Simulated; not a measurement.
# Co3Ti, r2SCAN: a self-consistent calculation at fixed positions

Program: an electronic-structure code (development build), plane waves with its own PAW datasets. The cell is a known structure type with other elements put in, at an estimated volume. It was generated, and needn't be a real material.

## Input

Lengths are in Å, energies in eV and positions fractional. Keys for the starting density, mixing and convergence are left out.

```yaml
crystal:
  lattice:
    - [3.689894, 0.0, 0.0]
    - [0.0, 3.689894, 0.0]
    - [0.0, 0.0, 3.689894]
  atoms:
    - { symbol: Co, position: [0.0, 0.5, 0.5] }
    - { symbol: Co, position: [0.5, 0.0, 0.5] }
    - { symbol: Co, position: [0.5, 0.5, 0.0] }
    - { symbol: Ti, position: [0.0, 0.0, 0.0] }
kpoints:
  mp_grid: { grid: [5, 5, 5], shift: [0.5, 0.5, 0.5] }
magnetization:
  spin_polarized: false
scf:
  occupations: { method: gaussian, width: 0.0201 }
  lower_state_search: "off"
hamiltonian:
  pseudopotentials: { kind: paw }
  xc: r2scan
basis:
  ecutwfc: 500
```

## Result

- Free energy: -17898.7766 eV per cell, -4474.6942 eV per atom (its zero depends on the PAW datasets)
- Energy extrapolated to zero smearing: -17898.7745 eV per cell
- Valence electrons: 63
- k-points at the start of the run: 10
- Spin: not polarised

Electrons near each atom are the smooth valence density's integral over a sphere (radii in Å: Co 1.39, Ti 1.40). The spheres may overlap, only waves up to 11 Å⁻¹ are summed, and the values aren't ionic charges.

| Atom | Electrons |
|---|---|
| Co 1 | 16.82 |
| Co 2 | 16.82 |
| Co 3 | 16.82 |
| Ti 4 | 11.09 |

Long-wave Fourier components of the smooth valence density, as its integral over the cell times exp(-iG·r), in electrons:

| h k l | d, Å | Re | Im |
|---|---|---|---|
| 0 0 1 | 3.690 | -5.42 | 0.00 |
| 0 1 0 | 3.690 | -5.42 | 0.00 |
| 1 0 0 | 3.690 | -5.42 | 0.00 |
| 0 1 1 | 2.609 | -5.24 | 0.00 |
| 0 1 -1 | 2.609 | -5.24 | 0.00 |
| 1 0 1 | 2.609 | -5.24 | 0.00 |
| 1 0 -1 | 2.609 | -5.24 | 0.00 |
| 1 1 0 | 2.609 | -5.24 | 0.00 |
| 1 -1 0 | 2.609 | -5.24 | 0.00 |
| 1 1 1 | 2.130 | 35.2 | 0.00 |
| 1 1 -1 | 2.130 | 35.2 | 0.00 |
| 1 -1 1 | 2.130 | 35.2 | 0.00 |
| 1 -1 -1 | 2.130 | 35.2 | 0.00 |
| 0 0 2 | 1.845 | 30.9 | 0.00 |

This state isn't known to be the ground state.
